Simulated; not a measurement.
# NaBeH3O2Pt, r2SCAN: a self-consistent calculation at fixed positions

Program: an electronic-structure code (development build), plane waves with its own PAW datasets. The cell is a stack of two films. It was generated, and needn't be a real material.

## Input

Lengths are in Å, energies in eV and positions fractional. Keys for the starting density, mixing and convergence are left out.

```yaml
crystal:
  lattice:
    - [3.135044, -0.001634, -0.00768]
    - [0.001906, -3.727828, -0.016722]
    - [-0.016421, 0.030649, 6.810554]
  atoms:
    - { symbol: Na, position: [0.286391, 0.071077, 0.327629] }
    - { symbol: Be, position: [0.799534, 0.572446, 0.106875] }
    - { symbol: H, position: [0.27507, 0.53706, 0.102052] }
    - { symbol: H, position: [0.809823, 0.563077, 0.323215] }
    - { symbol: H, position: [0.822288, 0.072129, 0.096933] }
    - { symbol: O, position: [0.529516, 0.081671, 0.576493] }
    - { symbol: O, position: [0.492486, 0.558965, 0.877885] }
    - { symbol: Pt, position: [0.040546, 0.805377, 0.734835] }
kpoints:
  mp_grid: { grid: [6, 5, 3], shift: [0.0, 0.5, 0.5] }
magnetization:
  spin_polarized: false
scf:
  occupations: { method: fermi_dirac, width: 0.1313 }
  lower_state_search: "off"
hamiltonian:
  pseudopotentials: { kind: paw }
  xc: r2scan
basis:
  ecutwfc: 500
```

## Result

- Free energy: -15297.7219 eV per cell, -1912.2152 eV per atom (its zero depends on the PAW datasets)
- Energy extrapolated to zero smearing: -15297.6082 eV per cell
- Valence electrons: 44
- k-points at the start of the run: 46
- Spin: not polarised

Electrons near each atom are the smooth valence density's integral over a sphere (radii in Å: Na 1.40, Be 1.31, H 0.66, O 0.95, Pt 1.40). The spheres may overlap, only waves up to 11 Å⁻¹ are summed, and the values aren't ionic charges.

| Atom | Electrons |
|---|---|
| Na 1 | 8.84 |
| Be 2 | 2.32 |
| H 3 | 0.65 |
| H 4 | 0.65 |
| H 5 | 0.62 |
| O 6 | 5.55 |
| O 7 | 5.62 |
| Pt 8 | 16.88 |

Long-wave Fourier components of the smooth valence density, as its integral over the cell times exp(-iG·r), in electrons:

| h k l | d, Å | Re | Im |
|---|---|---|---|
| 0 0 1 | 6.810 | -4.15 | 12.4 |
| 0 1 0 | 3.728 | 9.11 | 8.53 |
| 0 0 2 | 3.405 | -12.6 | 2.85 |
| 0 1 -1 | 3.282 | 3.12 | 5.16 |
| 0 1 1 | 3.258 | -23.0 | 1.81 |
| 1 0 0 | 3.135 | 0.97 | -7.62 |
| 1 0 -1 | 2.853 | 3.05 | -3.50 |
| 1 0 1 | 2.842 | -1.80 | 8.27 |
| 0 1 -2 | 2.525 | -4.57 | -5.65 |
| 0 1 2 | 2.503 | -3.14 | -10.2 |
| 1 1 0 | 2.401 | 1.79 | 3.83 |
| 1 -1 0 | 2.398 | 1.96 | -13.7 |
| 1 0 -2 | 2.312 | -14.0 | 8.66 |
| 1 0 2 | 2.301 | -4.41 | 1.87 |

This state isn't known to be the ground state.
